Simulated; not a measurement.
# Fe2Cl2O2, HSE06: a self-consistent calculation at fixed positions

Program: an electronic-structure code (development build), plane waves with its own PAW datasets. The cell matches entry 1010645 of the Crystallography Open Database, at 0.992 times its volume per atom.

## Input

Lengths are in Å, energies in eV and positions fractional. Keys for the starting density, mixing and convergence are left out.

```yaml
crystal:
  lattice:
    - [3.73969093, 0.0, 0.0]
    - [0.0, 7.6289695, 0.0]
    - [0.0, 0.0, 3.29092802]
  atoms:
    - { symbol: Fe, position: [0.0, 0.097, 0.5], spin: 4.0 }
    - { symbol: Fe, position: [0.5, 0.903, 0.0], spin: 4.0 }
    - { symbol: Cl, position: [0.0, 0.305, 0.0] }
    - { symbol: Cl, position: [0.5, 0.695, 0.5] }
    - { symbol: O, position: [0.0, 0.917, 0.0] }
    - { symbol: O, position: [0.5, 0.083, 0.5] }
kpoints:
  mp_grid: { grid: [3, 1, 3], shift: [0, 0, 0] }
magnetization:
  spin_polarized: true
scf:
  occupations: { method: fermi_dirac }
hamiltonian:
  pseudopotentials: { kind: paw }
  xc: hse06
total_charge: -1
basis:
  ecutwfc: 420
```

## Result

The hybrid ran on the mesh above. Its free energy and density were then corrected to a 5×3×6 mesh, by adding the change that a PBE run showed between the two meshes.

- Free energy: -12247.5795 eV per cell, -2041.2632 eV per atom (its zero depends on the PAW datasets)
- Valence electrons: 59
- Spin: collinear
- Total spin moment of the cell: about 9.4 μB

Electrons near each atom are the smooth valence density's integral over a sphere (radii in Å: Fe 1.40, Cl 1.28, O 0.95). The spheres may overlap, only waves up to 11 Å⁻¹ are summed, and the values aren't ionic charges. The spin moments are the program's own, from other spheres that don't overlap.

| Atom | Electrons | Spin moment, μB |
|---|---|---|
| Fe 1 | 16.17 | 3.65 |
| Fe 2 | 16.24 | 3.51 |
| Cl 3 | 6.44 | 0.15 |
| Cl 4 | 6.45 | 0.13 |
| O 5 | 5.87 | 0.35 |
| O 6 | 5.88 | 0.35 |

Long-wave Fourier components of the smooth valence density, as its integral over the cell times exp(-iG·r), in electrons:

| h k l | d, Å | Re | Im |
|---|---|---|---|
| 0 1 0 | 7.629 | 30.2 | 0.03 |
| 0 2 0 | 3.814 | 6.58 | 0.02 |
| 1 0 0 | 3.740 | -0.09 | 0.00 |
| 1 1 0 | 3.358 | -0.05 | -16.4 |
| 1 -1 0 | 3.358 | -0.05 | 16.4 |
| 0 0 1 | 3.291 | 0.03 | 0.00 |
| 0 1 1 | 3.022 | 0.04 | 10.7 |
| 0 1 -1 | 3.022 | 0.04 | 10.7 |
| 1 2 0 | 2.670 | -0.02 | -8.80 |
| 1 -2 0 | 2.670 | -0.02 | 8.80 |
| 0 3 0 | 2.543 | -0.55 | 0.05 |
| 0 2 1 | 2.492 | 0.02 | 28.9 |
| 0 2 -1 | 2.492 | 0.02 | 28.9 |
| 1 0 1 | 2.470 | -7.08 | 0.00 |

This state isn't known to be the ground state. A hybrid can settle in a wrong state on a partly filled d or f shell, so these values are doubtful.
